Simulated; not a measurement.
# La2S2O2, r2SCAN: a self-consistent calculation at fixed positions

Program: an electronic-structure code (development build), plane waves with its own PAW datasets. The cell is a known structure type with other elements put in, then strained and with its atoms displaced. It was generated, and needn't be a real material.

## Input

Lengths are in Å, energies in eV and positions fractional. Keys for the starting density, mixing and convergence are left out.

```yaml
crystal:
  lattice:
    - [3.95917, 0.01434, 0.087865]
    - [0.01434, 3.964778, -0.025173]
    - [0.157117, -0.045013, 7.064039]
  atoms:
    - { symbol: La, position: [0.223603, 0.226532, 0.18682] }
    - { symbol: La, position: [0.745616, 0.761392, 0.814945] }
    - { symbol: S, position: [0.261931, 0.236479, 0.653939] }
    - { symbol: S, position: [0.726602, 0.72479, 0.389262] }
    - { symbol: O, position: [0.749838, 0.236237, 0.997673] }
    - { symbol: O, position: [0.282326, 0.77824, 0.990055] }
kpoints:
  mp_grid: { grid: [5, 5, 3], shift: [0.5, 0.5, 0.5] }
magnetization:
  spin_polarized: false
scf:
  occupations: { method: cold, width: 0.1238 }
  lower_state_search: "off"
hamiltonian:
  pseudopotentials: { kind: paw }
  xc: r2scan
basis:
  ecutwfc: 500
```

## Result

- Free energy: -15487.4833 eV per cell, -2581.2472 eV per atom (its zero depends on the PAW datasets)
- Energy extrapolated to zero smearing: -15487.4822 eV per cell
- Valence electrons: 46
- k-points at the start of the run: 38
- Spin: not polarised

Electrons near each atom are the smooth valence density's integral over a sphere (radii in Å: La 1.40, S 1.32, O 0.95). The spheres may overlap, only waves up to 11 Å⁻¹ are summed, and the values aren't ionic charges.

| Atom | Electrons |
|---|---|
| La 1 | 8.25 |
| La 2 | 8.38 |
| S 3 | 5.16 |
| S 4 | 5.18 |
| O 5 | 5.73 |
| O 6 | 5.75 |

Long-wave Fourier components of the smooth valence density, as the integral over the cell of the density times exp(-iG·r), in electrons:

| h k l | d, Å | Re | Im |
|---|---|---|---|
| 0 0 1 | 7.058 | 11.5 | 1.39 |
| 0 1 0 | 3.965 | 2.37 | 0.04 |
| 1 0 0 | 3.956 | -1.09 | 0.25 |
| 0 0 2 | 3.529 | 2.23 | 1.00 |
| 1 0 1 | 3.518 | -4.55 | -1.31 |
| 0 1 -1 | 3.476 | 6.65 | -0.93 |
| 0 1 1 | 3.438 | -2.65 | -0.36 |
| 1 0 -1 | 3.387 | 3.76 | 0.38 |
| 1 1 0 | 2.811 | -3.09 | -2.90 |
| 1 -1 0 | 2.790 | 2.90 | 0.50 |
| 1 0 2 | 2.694 | -9.44 | 0.52 |
| 0 1 -2 | 2.653 | 9.39 | 1.60 |
| 1 1 1 | 2.632 | 6.80 | -1.27 |
| 1 -1 1 | 2.631 | -8.39 | 0.79 |

This state isn't known to be the ground state.
